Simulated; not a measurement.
# Ba3In2O6, BLYP: a self-consistent calculation at fixed positions

Program: an electronic-structure code (development build), plane waves with its own PAW datasets. The cell is strained, with displaced atoms. It was generated, and needn't be a real material.

## Input

Lengths are in Å, energies in eV and positions fractional. Keys for the starting density, mixing and convergence are left out.

```yaml
crystal:
  lattice:
    - [-0.115665, 4.25556, 0.106455]
    - [4.262803, -0.115665, -0.017831]
    - [2.119693, 1.794587, -11.248951]
  atoms:
    - { symbol: Ba, position: [0.485663, 0.497828, 0.997812] }
    - { symbol: In, position: [0.078106, 0.084325, 0.796417] }
    - { symbol: In, position: [0.900257, 0.864992, 0.211137] }
    - { symbol: O, position: [0.178402, 0.190948, 0.605874] }
    - { symbol: O, position: [0.814522, 0.819338, 0.39509] }
    - { symbol: Ba, position: [0.697895, 0.670061, 0.634856] }
    - { symbol: Ba, position: [0.32496, 0.308726, 0.371454] }
    - { symbol: O, position: [0.098208, 0.580852, 0.829086] }
    - { symbol: O, position: [0.596959, 0.069511, 0.833021] }
    - { symbol: O, position: [0.904979, 0.393126, 0.161836] }
    - { symbol: O, position: [0.415955, 0.917769, 0.165763] }
kpoints:
  mp_grid: { grid: [4, 4, 2], shift: [0.0, 0.0, 0.5] }
magnetization:
  spin_polarized: false
scf:
  occupations: { method: fermi_dirac, width: 0.059 }
  lower_state_search: "off"
hamiltonian:
  pseudopotentials: { kind: paw }
  xc: blyp
basis:
  ecutwfc: 420
```

## Result

- Free energy: -32557.5936 eV per cell, -2959.7812 eV per atom (its zero depends on the PAW datasets)
- Energy extrapolated to zero smearing: -32557.5934 eV per cell
- Valence electrons: 92
- k-points at the start of the run: 16
- Spin: not polarised

Electrons near each atom are the smooth valence density's integral over a sphere (radii in Å: Ba 1.40, In 1.40, O 0.95). The spheres may overlap, only waves up to 11 Å⁻¹ are summed, and the values aren't ionic charges.

| Atom | Electrons |
|---|---|
| Ba 1 | 7.39 |
| In 2 | 11.67 |
| In 3 | 11.61 |
| O 4 | 5.59 |
| O 5 | 5.60 |
| Ba 6 | 7.35 |
| Ba 7 | 7.35 |
| O 8 | 5.64 |
| O 9 | 5.65 |
| O 10 | 5.61 |
| O 11 | 5.62 |

Long-wave Fourier components of the smooth valence density, as its integral over the cell times exp(-iG·r), in electrons:

| h k l | d, Å | Re | Im |
|---|---|---|---|
| 0 0 1 | 11.283 | 5.89 | 0.42 |
| 0 0 2 | 5.641 | -21.2 | 0.68 |
| 1 0 0 | 4.212 | 10.3 | 1.27 |
| 0 1 1 | 4.189 | 7.57 | 0.95 |
| 0 1 0 | 4.179 | 8.89 | 1.43 |
| 1 0 1 | 4.137 | 6.32 | 1.03 |
| 1 0 -1 | 3.778 | -10.5 | -1.53 |
| 0 0 3 | 3.761 | -16.7 | -0.38 |
| 0 1 2 | 3.716 | -11.2 | -0.43 |
| 0 1 -1 | 3.696 | -10.7 | -0.20 |
| 1 0 2 | 3.623 | -11.5 | -1.76 |
| 1 0 -2 | 3.171 | -16.9 | -1.38 |
| 0 1 3 | 3.107 | -16.8 | -1.14 |
| 1 -1 0 | 3.092 | 16.8 | 0.00 |

This state isn't known to be the ground state.
